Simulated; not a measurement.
# S2Y2, PBE: a self-consistent calculation at fixed positions

Program: an electronic-structure code (development build), plane waves with its own PAW datasets. The system is an isolated atom, molecule or cluster in a periodic box.

## Input

Lengths are in Å, energies in eV and positions fractional. Keys for the starting density, mixing and convergence are left out.

```yaml
crystal:
  lattice:
    - [13.419431, 0.0, 0.0]
    - [0.0, 15.274447, 0.0]
    - [0.0, 0.0, 13.796359]
  atoms:
    - { symbol: S, position: [0.54429916, 0.418949384, 0.491288497] }
    - { symbol: "Y", position: [0.39793929, 0.349611275, 0.612932746] }
    - { symbol: "Y", position: [0.463469045, 0.57663346, 0.498238761] }
    - { symbol: S, position: [0.60206071, 0.650388725, 0.387067254] }
kpoints:
  mp_grid: { grid: [1, 1, 1], shift: [0.0, 0.0, 0.0] }
magnetization:
  spin_polarized: false
scf:
  occupations: { method: cold, width: 0.0402 }
  lower_state_search: "off"
hamiltonian:
  pseudopotentials: { kind: paw }
  xc: pbe
basis:
  ecutwfc: 420
```

## Result

- Free energy: -9499.1707 eV per cell, -2374.7927 eV per atom (its zero depends on the PAW datasets)
- Energy extrapolated to zero smearing: -9499.1707 eV per cell
- Valence electrons: 34
- k-points at the start of the run: 1
- Spin: not polarised

Electrons near each atom are the smooth valence density's integral over a sphere (radii in Å: S 1.32, Y 1.40). The spheres may overlap, only waves up to 11 Å⁻¹ are summed, and the values aren't ionic charges.

| Atom | Electrons |
|---|---|
| S 1 | 5.17 |
| Y 2 | 8.61 |
| Y 3 | 8.79 |
| S 4 | 5.06 |

Long-wave Fourier components of the smooth valence density, as its integral over the cell times exp(-iG·r), in electrons:

| h k l | d, Å | Re | Im |
|---|---|---|---|
| 0 1 0 | 15.274 | -24.1 | -1.59 |
| 0 0 1 | 13.796 | -28.6 | 2.06 |
| 1 0 0 | 13.419 | -28.7 | -2.84 |
| 0 1 1 | 10.238 | 29.0 | -0.34 |
| 0 1 -1 | 10.238 | 12.6 | 1.92 |
| 1 1 0 | 10.081 | 14.8 | 2.75 |
| 1 -1 0 | 10.081 | 26.6 | 0.97 |
| 1 0 1 | 9.620 | 30.6 | 0.72 |
| 1 0 -1 | 9.620 | 18.3 | 3.66 |
| 1 1 1 | 8.140 | -24.2 | -2.13 |
| 1 1 -1 | 8.140 | -4.31 | -1.40 |
| 1 -1 1 | 8.140 | -19.3 | 0.71 |
| 1 -1 -1 | 8.140 | -24.9 | -3.09 |
| 0 2 0 | 7.637 | 3.76 | 0.81 |

This state isn't known to be the ground state.
